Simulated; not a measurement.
# Cu2WS4, a composed functional: a self-consistent calculation at fixed positions

Program: an electronic-structure code (development build), plane waves with its own PAW datasets. The cell is a crystal's, with a point defect. It was generated, and needn't be a real material.

## Input

Lengths are in Å, energies in eV and positions fractional. Keys for the starting density, mixing and convergence are left out.

```yaml
crystal:
  lattice:
    - [-0.036162, 5.504072, -0.101825]
    - [5.561098, -0.036162, -0.092701]
    - [2.848189, 2.828113, -5.1367]
  atoms:
    - { symbol: Cu, position: [0.98934, 0.992045, 0.010876] }
    - { symbol: Cu, position: [0.009835, 0.494138, 0.992426] }
    - { symbol: W, position: [0.499213, 0.004471, 0.99731] }
    - { symbol: S, position: [0.364758, 0.364993, 0.753129] }
    - { symbol: S, position: [0.63604, 0.128407, 0.24476] }
    - { symbol: S, position: [0.872287, 0.866603, 0.777649] }
    - { symbol: S, position: [0.118268, 0.662744, 0.219942] }
kpoints:
  mp_grid: { grid: [4, 4, 4], shift: [0.5, 0.5, 0.5] }
magnetization:
  spin_polarized: false
scf:
  occupations: { method: fermi_dirac, width: 0.0267 }
  lower_state_search: "off"
hamiltonian:
  pseudopotentials: { kind: paw }
  xc: { exchange: { rpw86: 0.8, pbe: 0.2 }, correlation: vwn5 }
total_charge: -1
basis:
  ecutwfc: 420
```

## Result

- Free energy: -27607.1834 eV per cell, -3943.8833 eV per atom (its zero depends on the PAW datasets)
- Energy extrapolated to zero smearing: -27607.1755 eV per cell
- Valence electrons: 77
- k-points at the start of the run: 32
- Spin: not polarised

Electrons near each atom are the smooth valence density's integral over a sphere (radii in Å: Cu 1.40, W 1.40, S 1.32). The spheres may overlap, only waves up to 11 Å⁻¹ are summed, and the values aren't ionic charges.

| Atom | Electrons |
|---|---|
| Cu 1 | 19.32 |
| Cu 2 | 18.91 |
| W 3 | 12.72 |
| S 4 | 5.60 |
| S 5 | 5.55 |
| S 6 | 5.60 |
| S 7 | 5.78 |

Long-wave Fourier components of the smooth valence density, as its integral over the cell times exp(-iG·r), in electrons:

| h k l | d, Å | Re | Im |
|---|---|---|---|
| 0 0 1 | 5.035 | 46.7 | -0.16 |
| 0 1 1 | 4.938 | 11.4 | -1.56 |
| 1 0 1 | 4.905 | 24.9 | -0.65 |
| 0 1 0 | 4.798 | 11.3 | 0.47 |
| 1 0 0 | 4.753 | 23.6 | 0.24 |
| 1 -1 0 | 3.938 | -9.05 | 0.57 |
| 1 1 1 | 3.883 | -9.18 | 0.21 |
| 1 1 2 | 3.152 | -7.79 | -12.9 |
| 1 -1 1 | 3.106 | -8.20 | 10.7 |
| 1 -1 -1 | 3.098 | -6.98 | -8.02 |
| 1 1 0 | 3.002 | -7.17 | 12.9 |
| 0 1 2 | 2.917 | 6.68 | -2.27 |
| 1 0 2 | 2.914 | 20.6 | -0.97 |
| 0 1 -1 | 2.831 | 6.30 | 2.60 |

This state isn't known to be the ground state.
